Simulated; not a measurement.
# Co2BeGa, a composed functional: a self-consistent calculation at fixed positions

Program: an electronic-structure code (development build), plane waves with its own PAW datasets. The cell is a known structure type with other elements put in, then strained and with its atoms displaced. It was generated, and needn't be a real material.

## Input

Lengths are in Å, energies in eV and positions fractional. Keys for the starting density, mixing and convergence are left out.

```yaml
crystal:
  lattice:
    - [0.001738, 2.859814, 2.86365]
    - [2.837114, 0.00596, 2.859428]
    - [2.840476, 2.858954, 0.002598]
  atoms:
    - { symbol: Co, position: [0.16618, 0.344374, 0.217674] }
    - { symbol: Co, position: [0.763393, 0.66809, 0.85507] }
    - { symbol: Be, position: [0.857376, 0.083452, 0.009687] }
    - { symbol: Ga, position: [0.561825, 0.376099, 0.511411] }
kpoints:
  mp_grid: { grid: [6, 6, 6], shift: [0.0, 0.0, 0.5] }
magnetization:
  spin_polarized: false
scf:
  occupations: { method: fermi_dirac }
  lower_state_search: "off"
hamiltonian:
  pseudopotentials: { kind: paw }
  xc: { exchange: b88, correlation: pbe }
basis:
  ecutwfc: 420
```

## Result

- Free energy: -14152.2216 eV per cell, -3538.0554 eV per atom (its zero depends on the PAW datasets)
- Energy extrapolated to zero smearing: -14152.1477 eV per cell
- Valence electrons: 49
- k-points at the start of the run: 108
- Spin: not polarised

Electrons near each atom are the smooth valence density's integral over a sphere (radii in Å: Co 1.39, Be 1.31, Ga 1.40). The spheres may overlap, only waves up to 11 Å⁻¹ are summed, and the values aren't ionic charges.

| Atom | Electrons |
|---|---|
| Co 1 | 17.14 |
| Co 2 | 17.14 |
| Be 3 | 2.37 |
| Ga 4 | 12.89 |

Long-wave Fourier components of the smooth valence density, as its integral over the cell times exp(-iG·r), in electrons:

| h k l | d, Å | Re | Im |
|---|---|---|---|
| 1 1 1 | 3.296 | -13.2 | -2.53 |
| 1 0 0 | 3.294 | -0.59 | 5.98 |
| 0 0 1 | 3.293 | 2.06 | -1.90 |
| 0 1 0 | 3.287 | -20.1 | -6.55 |
| 1 1 0 | 2.860 | -14.8 | -0.82 |
| 1 0 1 | 2.856 | -9.94 | -3.37 |
| 0 1 1 | 2.838 | -16.4 | 11.9 |
| 2 1 1 | 2.023 | 23.7 | 2.52 |
| 0 1 -1 | 2.019 | 15.0 | 7.14 |
| 1 0 -1 | 2.015 | 23.7 | 6.21 |
| 1 1 2 | 2.015 | 21.9 | -2.55 |
| 1 2 1 | 2.014 | 21.0 | 4.66 |
| 1 -1 0 | 2.011 | 14.7 | -3.16 |
| 2 2 1 | 1.724 | -5.75 | -4.16 |

This state isn't known to be the ground state.
